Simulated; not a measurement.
# In2HgSe4, Hartree-Fock: a self-consistent calculation at fixed positions

Program: an electronic-structure code (development build), plane waves with its own PAW datasets. The cell is a known structure type with other elements put in, at an estimated volume. It was generated, and needn't be a real material.

## Input

Lengths are in Å, energies in eV and positions fractional. Keys for the starting density, mixing and convergence are left out.

```yaml
crystal:
  lattice:
    - [0.0, 5.930178, 0.0]
    - [5.930178, 0.0, 0.0]
    - [2.965089, 2.965089, -5.92922]
  atoms:
    - { symbol: In, position: [0.75, 0.25, 0.5] }
    - { symbol: Hg, position: [0.0, 0.0, 0.0] }
    - { symbol: Se, position: [0.365, 0.405, 0.73] }
    - { symbol: Se, position: [0.595, 0.095, 0.27] }
    - { symbol: Se, position: [0.905, 0.865, 0.73] }
    - { symbol: Se, position: [0.135, 0.635, 0.27] }
    - { symbol: In, position: [0.5, 0.5, 0.0] }
kpoints:
  mp_grid: { grid: [2, 2, 2], shift: [0, 0, 0] }
magnetization:
  spin_polarized: false
scf:
  occupations: { method: fermi_dirac }
hamiltonian:
  pseudopotentials: { kind: paw }
  xc: hf
basis:
  ecutwfc: 420
```

## Result

The hybrid ran on the mesh above. Its free energy and density were then corrected to a 4×4×3 mesh, by adding the change that a PBE run showed between the two meshes.

- Free energy: -46484.4972 eV per cell, -6640.6425 eV per atom (its zero depends on the PAW datasets)
- Valence electrons: 110
- k-points at the start of the run: 4
- Spin: not polarised

Electrons near each atom are the smooth valence density's integral over a sphere (radii in Å: In 1.40, Hg 1.40, Se 1.40). The spheres may overlap, only waves up to 11 Å⁻¹ are summed, and the values aren't ionic charges.

| Atom | Electrons |
|---|---|
| In 1 | 11.31 |
| Hg 2 | 18.57 |
| Se 3 | 15.09 |
| Se 4 | 15.09 |
| Se 5 | 15.09 |
| Se 6 | 15.09 |
| In 7 | 11.32 |

Long-wave Fourier components of the smooth valence density, as its integral over the cell times exp(-iG·r), in electrons:

| h k l | d, Å | Re | Im |
|---|---|---|---|
| 0 0 1 | 5.929 | 10.1 | 0.00 |
| 0 1 0 | 5.304 | 6.43 | -5.09 |
| 0 1 1 | 5.304 | 6.43 | 5.09 |
| 1 0 0 | 5.304 | 6.43 | 5.09 |
| 1 0 1 | 5.304 | 6.43 | -5.09 |
| 1 1 1 | 4.193 | 14.5 | 0.00 |
| 1 -1 0 | 4.193 | 14.5 | 0.00 |
| 1 1 0 | 3.424 | 30.5 | 46.3 |
| 1 1 2 | 3.424 | 30.5 | -46.3 |
| 1 -1 1 | 3.424 | 30.5 | 46.3 |
| 1 -1 -1 | 3.424 | 30.5 | -46.3 |
| 0 1 2 | 3.289 | 5.40 | -11.1 |
| 0 1 -1 | 3.289 | 5.40 | 11.1 |
| 1 0 2 | 3.289 | 5.40 | 11.1 |

This state isn't known to be the ground state.
